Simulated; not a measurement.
# NiCa7O8, r2SCAN: a self-consistent calculation at fixed positions

Program: an electronic-structure code (development build), plane waves with its own PAW datasets. The cell is a crystal's, with a point defect. It was generated, and needn't be a real material.

## Input

Lengths are in Å, energies in eV and positions fractional. Keys for the starting density, mixing and convergence are left out.

```yaml
crystal:
  lattice:
    - [0.0, 4.82435615, 4.82435615]
    - [4.82435615, 0.0, 4.82435615]
    - [4.82435615, 4.82435615, 0.0]
  atoms:
    - { symbol: Ni, position: [0.0, 0.0, 0.0], spin: 2.0 }
    - { symbol: Ca, position: [0.0, 0.0, 0.5] }
    - { symbol: Ca, position: [0.0, 0.5, 0.0] }
    - { symbol: Ca, position: [0.0, 0.5, 0.5] }
    - { symbol: Ca, position: [0.5, 0.0, 0.0] }
    - { symbol: Ca, position: [0.5, 0.0, 0.5] }
    - { symbol: Ca, position: [0.5, 0.5, 0.0] }
    - { symbol: Ca, position: [0.5, 0.5, 0.5] }
    - { symbol: O, position: [0.25, 0.25, 0.25] }
    - { symbol: O, position: [0.25, 0.25, 0.75] }
    - { symbol: O, position: [0.25, 0.75, 0.25] }
    - { symbol: O, position: [0.25, 0.75, 0.75] }
    - { symbol: O, position: [0.75, 0.25, 0.25] }
    - { symbol: O, position: [0.75, 0.25, 0.75] }
    - { symbol: O, position: [0.75, 0.75, 0.25] }
    - { symbol: O, position: [0.75, 0.75, 0.75] }
kpoints:
  mp_grid: { grid: [3, 3, 3], shift: [0.0, 0.0, 0.0] }
magnetization:
  spin_polarized: true
scf:
  occupations: { method: gaussian, width: 0.0593 }
hamiltonian:
  pseudopotentials: { kind: paw }
  xc: r2scan
basis:
  ecutwfc: 500
```

## Result

- Free energy: -23170.9972 eV per cell, -1448.1873 eV per atom (its zero depends on the PAW datasets)
- Energy extrapolated to zero smearing: -23170.9972 eV per cell
- Valence electrons: 136
- k-points at the start of the run: 4
- Spin: collinear
- Total spin moment of the cell: about 2.0 μB

Electrons near each atom are the smooth valence density's integral over a sphere (radii in Å: Ni 1.38, Ca 1.40, O 0.95). The spheres may overlap, only waves up to 11 Å⁻¹ are summed, and the values aren't ionic charges. The spin moments are the program's own, from other spheres that don't overlap.

| Atom | Electrons | Spin moment, μB |
|---|---|---|
| Ni 1 | 16.74 | 1.66 |
| Ca 2 | 8.60 | 0.00 |
| Ca 3 | 8.60 | 0.00 |
| Ca 4 | 8.60 | 0.00 |
| Ca 5 | 8.60 | 0.00 |
| Ca 6 | 8.60 | 0.00 |
| Ca 7 | 8.60 | 0.00 |
| Ca 8 | 8.60 | 0.01 |
| O 9 | 5.69 | 0.00 |
| O 10 | 5.66 | 0.06 |
| O 11 | 5.66 | 0.06 |
| O 12 | 5.66 | 0.06 |
| O 13 | 5.66 | 0.06 |
| O 14 | 5.66 | 0.06 |
| O 15 | 5.66 | 0.06 |
| O 16 | 5.69 | 0.00 |

Long-wave Fourier components of the smooth valence density, as its integral over the cell times exp(-iG·r), in electrons:

| h k l | d, Å | Re | Im |
|---|---|---|---|
| 0 0 1 | 5.571 | 8.17 | 0.00 |
| 0 1 0 | 5.571 | 8.17 | 0.00 |
| 1 0 0 | 5.571 | 8.17 | 0.00 |
| 1 1 1 | 5.571 | 8.17 | 0.00 |
| 0 1 1 | 4.824 | 8.04 | 0.00 |
| 1 0 1 | 4.824 | 8.04 | 0.00 |
| 1 1 0 | 4.824 | 8.04 | 0.00 |
| 0 1 -1 | 3.411 | 7.93 | 0.00 |
| 1 0 -1 | 3.411 | 7.93 | 0.00 |
| 1 1 2 | 3.411 | 7.93 | 0.00 |
| 1 -1 0 | 3.411 | 7.93 | 0.00 |
| 1 2 1 | 3.411 | 7.93 | 0.00 |
| 2 1 1 | 3.411 | 7.93 | 0.00 |
| 0 1 2 | 2.909 | 7.72 | 0.00 |

This state isn't known to be the ground state.
